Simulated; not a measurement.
# Li3GdBi2, a composed functional: a self-consistent calculation at fixed positions

Program: an electronic-structure code (development build), plane waves with its own PAW datasets. The cell is strained, with displaced atoms. It was generated, and needn't be a real material.

## Input

Lengths are in Å, energies in eV and positions fractional. Keys for the starting density, mixing and convergence are left out.

```yaml
crystal:
  lattice:
    - [4.539261, 0.029207, -0.048471]
    - [-2.244336, 3.871924, 0.039605]
    - [-0.076901, 0.028158, 7.261812]
  atoms:
    - { symbol: Li, position: [0.408673, 0.700741, 0.597861] }
    - { symbol: Li, position: [0.573818, 0.275541, 0.333404] }
    - { symbol: Li, position: [0.967723, 0.969208, 0.508563] }
    - { symbol: Gd, position: [0.057865, 0.036339, 0.016852] }
    - { symbol: Bi, position: [0.366023, 0.665755, 0.295964] }
    - { symbol: Bi, position: [0.672477, 0.331844, 0.72784] }
kpoints:
  mp_grid: { grid: [5, 5, 3], shift: [0.0, 0.5, 0.5] }
magnetization:
  spin_polarized: false
scf:
  occupations: { method: fermi_dirac }
  lower_state_search: "off"
hamiltonian:
  pseudopotentials: { kind: paw }
  xc: { exchange: { rpw86: 0.15, pbe: 0.85 }, correlation: pbe }
basis:
  ecutwfc: 420
```

## Result

- Free energy: -34770.4940 eV per cell, -5795.0823 eV per atom (its zero depends on the PAW datasets)
- Energy extrapolated to zero smearing: -34770.0398 eV per cell
- Valence electrons: 57
- k-points at the start of the run: 38
- Spin: not polarised

Electrons near each atom are the smooth valence density's integral over a sphere (radii in Å: Li 1.40, Gd 1.40, Bi 1.40). The spheres may overlap, only waves up to 11 Å⁻¹ are summed, and the values aren't ionic charges.

| Atom | Electrons |
|---|---|
| Li 1 | 3.38 |
| Li 2 | 3.21 |
| Li 3 | 2.74 |
| Gd 4 | 15.78 |
| Bi 5 | 13.20 |
| Bi 6 | 13.02 |

Long-wave Fourier components of the smooth valence density, as its integral over the cell times exp(-iG·r), in electrons:

| h k l | d, Å | Re | Im |
|---|---|---|---|
| 0 0 1 | 7.260 | 4.13 | -1.89 |
| 1 0 0 | 3.942 | -1.35 | -2.93 |
| 1 -1 0 | 3.897 | 4.92 | -0.52 |
| 0 1 0 | 3.886 | 3.36 | -2.57 |
| 0 0 2 | 3.630 | -3.65 | -0.34 |
| 1 0 -1 | 3.485 | 27.4 | -4.48 |
| 1 -1 -1 | 3.466 | -1.26 | -0.56 |
| 1 0 1 | 3.443 | -0.05 | -2.14 |
| 0 1 1 | 3.438 | 24.2 | -5.94 |
| 0 1 -1 | 3.415 | -0.28 | -3.54 |
| 1 -1 1 | 3.402 | 24.4 | -6.65 |
| 1 0 -2 | 2.690 | 15.4 | -1.49 |
| 1 -1 -2 | 2.686 | 18.8 | 2.60 |
| 0 1 2 | 2.663 | 14.5 | -2.37 |

This state isn't known to be the ground state.
